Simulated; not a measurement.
# CoZrO2, B3LYP: a self-consistent calculation at fixed positions

Program: an electronic-structure code (development build), plane waves with its own PAW datasets. The cell is a known structure type with other elements put in, then strained and with its atoms displaced. It was generated, and needn't be a real material.

## Input

Lengths are in Å, energies in eV and positions fractional. Keys for the starting density, mixing and convergence are left out.

```yaml
crystal:
  lattice:
    - [3.120505, -0.019618, 0.024116]
    - [-1.577242, 2.803689, 0.031267]
    - [-1.527852, 1.020065, 4.773288]
  atoms:
    - { symbol: Co, position: [0.014384, 0.95551, 0.976097], spin: 3.0 }
    - { symbol: Zr, position: [0.468969, 0.458088, 0.504798] }
    - { symbol: O, position: [0.252842, 0.777575, 0.760726] }
    - { symbol: O, position: [0.805117, 0.247615, 0.251877] }
kpoints:
  mp_grid: { grid: [4, 4, 2], shift: [0, 0, 0] }
magnetization:
  spin_polarized: true
scf:
  occupations: { method: fermi_dirac, width: 0.1195 }
hamiltonian:
  pseudopotentials: { kind: paw }
  xc: b3lyp
basis:
  ecutwfc: 420
```

## Result

The hybrid ran on the mesh above. Its free energy and density were then corrected to a 7×7×4 mesh, by adding the change that a BLYP run showed between the two meshes.

- Free energy: -10467.6067 eV per cell, -2616.9017 eV per atom (its zero depends on the PAW datasets)
- Valence electrons: 41
- k-points at the start of the run: 20
- Spin: collinear
- Total spin moment of the cell: about 2.4 μB

Electrons near each atom are the smooth valence density's integral over a sphere (radii in Å: Co 1.39, Zr 1.40, O 0.95). The spheres may overlap, only waves up to 11 Å⁻¹ are summed, and the values aren't ionic charges. The spin moments are the program's own, from other spheres that don't overlap.

| Atom | Electrons | Spin moment, μB |
|---|---|---|
| Co 1 | 16.91 | 1.81 |
| Zr 2 | 10.55 | 0.10 |
| O 3 | 5.88 | 0.08 |
| O 4 | 5.82 | 0.07 |

Long-wave Fourier components of the smooth valence density, as its integral over the cell times exp(-iG·r), in electrons:

| h k l | d, Å | Re | Im |
|---|---|---|---|
| 0 0 1 | 4.769 | 6.29 | 2.49 |
| 0 1 0 | 2.724 | 7.25 | 1.85 |
| 1 -1 -1 | 2.691 | 2.85 | -5.63 |
| 1 0 0 | 2.676 | 8.19 | -2.32 |
| 0 1 1 | 2.630 | 7.55 | 7.10 |
| 1 -1 0 | 2.556 | 7.95 | -3.73 |
| 1 0 -1 | 2.509 | 8.04 | -0.58 |
| 0 0 2 | 2.384 | 7.44 | 3.62 |
| 1 0 1 | 2.191 | 20.8 | -0.25 |
| 1 -1 -2 | 2.176 | 18.4 | -6.67 |
| 0 1 -1 | 2.167 | 20.6 | 2.15 |
| 0 1 2 | 2.031 | 4.04 | 4.89 |
| 1 -1 1 | 1.977 | 7.68 | -1.98 |
| 1 0 -2 | 1.939 | 4.58 | -4.23 |

This state isn't known to be the ground state. A hybrid can settle in a wrong state on a partly filled d or f shell, so these values are doubtful.
